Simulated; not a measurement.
# Rh6B2Tb2, PBE: a self-consistent calculation at fixed positions

Program: an electronic-structure code (development build), plane waves with its own PAW datasets. The cell matches entry 1511315 of the Crystallography Open Database, at 1.003 times its volume per atom.

## Input

Lengths are in Å, energies in eV and positions fractional. Keys for the starting density, mixing and convergence are left out.

```yaml
crystal:
  lattice:
    - [4.17954594, 0.0, 0.0]
    - [0.0, 4.17954594, 0.0]
    - [0.0, 0.0, 8.35909188]
  atoms:
    - { symbol: Rh, position: [0.0, 0.5, 0.25] }
    - { symbol: Rh, position: [0.0, 0.5, 0.75] }
    - { symbol: Rh, position: [0.5, 0.0, 0.25] }
    - { symbol: Rh, position: [0.5, 0.0, 0.75] }
    - { symbol: Rh, position: [0.5, 0.5, 0.0] }
    - { symbol: Rh, position: [0.5, 0.5, 0.5] }
    - { symbol: B, position: [0.5, 0.5, 0.25] }
    - { symbol: B, position: [0.5, 0.5, 0.75] }
    - { symbol: Tb, position: [0.0, 0.0, 0.0] }
    - { symbol: Tb, position: [0.0, 0.0, 0.5] }
kpoints:
  mp_grid: { grid: [4, 4, 2], shift: [0.0, 0.0, 0.0] }
magnetization:
  spin_polarized: true
scf:
  occupations: { method: fermi_dirac }
hamiltonian:
  pseudopotentials: { kind: paw }
  xc: pbe
basis:
  ecutwfc: 420
```

## Result

- Free energy: -58624.3354 eV per cell, -5862.4335 eV per atom (its zero depends on the PAW datasets)
- Energy extrapolated to zero smearing: -58624.0938 eV per cell
- Valence electrons: 146
- k-points at the start of the run: 12
- Spin: collinear
- Total spin moment of the cell: about 12.6 μB

Electrons near each atom are the smooth valence density's integral over a sphere (radii in Å: Rh 1.40, B 1.15, Tb 1.40). The spheres may overlap, only waves up to 11 Å⁻¹ are summed, and the values aren't ionic charges. The spin moments are the program's own, from other spheres that don't overlap.

| Atom | Electrons | Spin moment, μB |
|---|---|---|
| Rh 1 | 16.49 | 0.06 |
| Rh 2 | 16.49 | 0.06 |
| Rh 3 | 16.49 | 0.06 |
| Rh 4 | 16.49 | 0.06 |
| Rh 5 | 16.49 | 0.06 |
| Rh 6 | 16.49 | 0.06 |
| B 7 | 3.45 | 0.00 |
| B 8 | 3.45 | 0.00 |
| Tb 9 | 16.85 | 6.00 |
| Tb 10 | 16.85 | 6.00 |

Long-wave Fourier components of the smooth valence density, as its integral over the cell times exp(-iG·r), in electrons:

| h k l | d, Å | Re | Im |
|---|---|---|---|
| 0 0 2 | 4.179 | -2.04 | 0.00 |
| 0 1 0 | 4.179 | -2.04 | 0.00 |
| 1 0 0 | 4.179 | -2.04 | 0.00 |
| 0 1 2 | 2.955 | 4.14 | 0.00 |
| 0 1 -2 | 2.955 | 4.14 | 0.00 |
| 1 0 2 | 2.955 | 4.14 | 0.00 |
| 1 0 -2 | 2.955 | 4.14 | 0.00 |
| 1 1 0 | 2.955 | 4.14 | 0.00 |
| 1 -1 0 | 2.955 | 4.14 | 0.00 |
| 1 1 2 | 2.413 | 68.6 | 0.00 |
| 1 1 -2 | 2.413 | 68.6 | 0.00 |
| 1 -1 2 | 2.413 | 68.6 | 0.00 |
| 1 -1 -2 | 2.413 | 68.6 | 0.00 |
| 0 0 4 | 2.090 | 59.8 | 0.00 |

This state isn't known to be the ground state. An open f shell has many self-consistent states, and a run often ends in a higher one.
